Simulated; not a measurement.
# O6Cu3LuBa2, PBE: a self-consistent calculation at fixed positions

Program: an electronic-structure code (development build), plane waves with its own PAW datasets. The cell is strained, with displaced atoms. It was generated, and needn't be a real material.

## Input

Lengths are in Å, energies in eV and positions fractional. Keys for the starting density, mixing and convergence are left out.

```yaml
crystal:
  lattice:
    - [4.046709, 0.044891, -0.104777]
    - [0.044891, 3.801791, -0.029067]
    - [-0.3231, -0.089634, 11.767351]
  atoms:
    - { symbol: O, position: [0.997276, 0.982943, 0.148984] }
    - { symbol: O, position: [0.010616, 0.002087, 0.845696] }
    - { symbol: Cu, position: [0.991937, 0.001176, 0.368925] }
    - { symbol: Cu, position: [0.000233, 0.001716, 0.640702] }
    - { symbol: Lu, position: [0.512731, 0.508171, 0.501065] }
    - { symbol: Ba, position: [0.505755, 0.501253, 0.191666] }
    - { symbol: Ba, position: [0.486728, 0.522773, 0.804226] }
    - { symbol: Cu, position: [0.99833, 0.006921, 0.005057] }
    - { symbol: O, position: [0.006197, 0.478874, 0.377831] }
    - { symbol: O, position: [0.503659, 0.992957, 0.379416] }
    - { symbol: O, position: [0.005346, 0.513002, 0.619163] }
    - { symbol: O, position: [0.524224, 0.007109, 0.620981] }
kpoints:
  mp_grid: { grid: [5, 5, 2], shift: [0.5, 0.5, 0.5] }
magnetization:
  spin_polarized: false
scf:
  occupations: { method: fermi_dirac }
  lower_state_search: "off"
hamiltonian:
  pseudopotentials: { kind: paw }
  xc: pbe
basis:
  ecutwfc: 420
```

## Result

- Free energy: -49918.6741 eV per cell, -4159.8895 eV per atom (its zero depends on the PAW datasets)
- Energy extrapolated to zero smearing: -49918.6104 eV per cell
- Valence electrons: 138
- k-points at the start of the run: 25
- Spin: not polarised

Electrons near each atom are the smooth valence density's integral over a sphere (radii in Å: O 0.95, Cu 1.40, Lu 1.40, Ba 1.40). The spheres may overlap, only waves up to 11 Å⁻¹ are summed, and the values aren't ionic charges.

| Atom | Electrons |
|---|---|
| O 1 | 5.68 |
| O 2 | 5.60 |
| Cu 3 | 19.14 |
| Cu 4 | 19.11 |
| Lu 5 | 22.90 |
| Ba 6 | 7.37 |
| Ba 7 | 7.40 |
| Cu 8 | 19.34 |
| O 9 | 5.69 |
| O 10 | 5.66 |
| O 11 | 5.68 |
| O 12 | 5.67 |

Long-wave Fourier components of the smooth valence density, as its integral over the cell times exp(-iG·r), in electrons:

| h k l | d, Å | Re | Im |
|---|---|---|---|
| 0 0 1 | 11.754 | -34.0 | 0.44 |
| 0 0 2 | 5.877 | 21.2 | -1.49 |
| 1 0 0 | 4.042 | 28.7 | 2.56 |
| 0 0 3 | 3.918 | 17.4 | -4.23 |
| 1 0 -1 | 3.886 | 16.0 | -2.55 |
| 0 1 0 | 3.801 | 28.7 | 0.97 |
| 1 0 1 | 3.761 | 17.9 | -2.46 |
| 0 1 -1 | 3.632 | 17.2 | -0.96 |
| 0 1 1 | 3.601 | 16.1 | -0.59 |
| 1 0 -2 | 3.416 | -4.50 | 2.33 |
| 1 0 2 | 3.251 | -3.49 | 1.32 |
| 0 1 -2 | 3.213 | -4.90 | 0.09 |
| 0 1 2 | 3.171 | -3.49 | -0.61 |
| 0 0 4 | 2.938 | -19.8 | 0.32 |

This state isn't known to be the ground state.
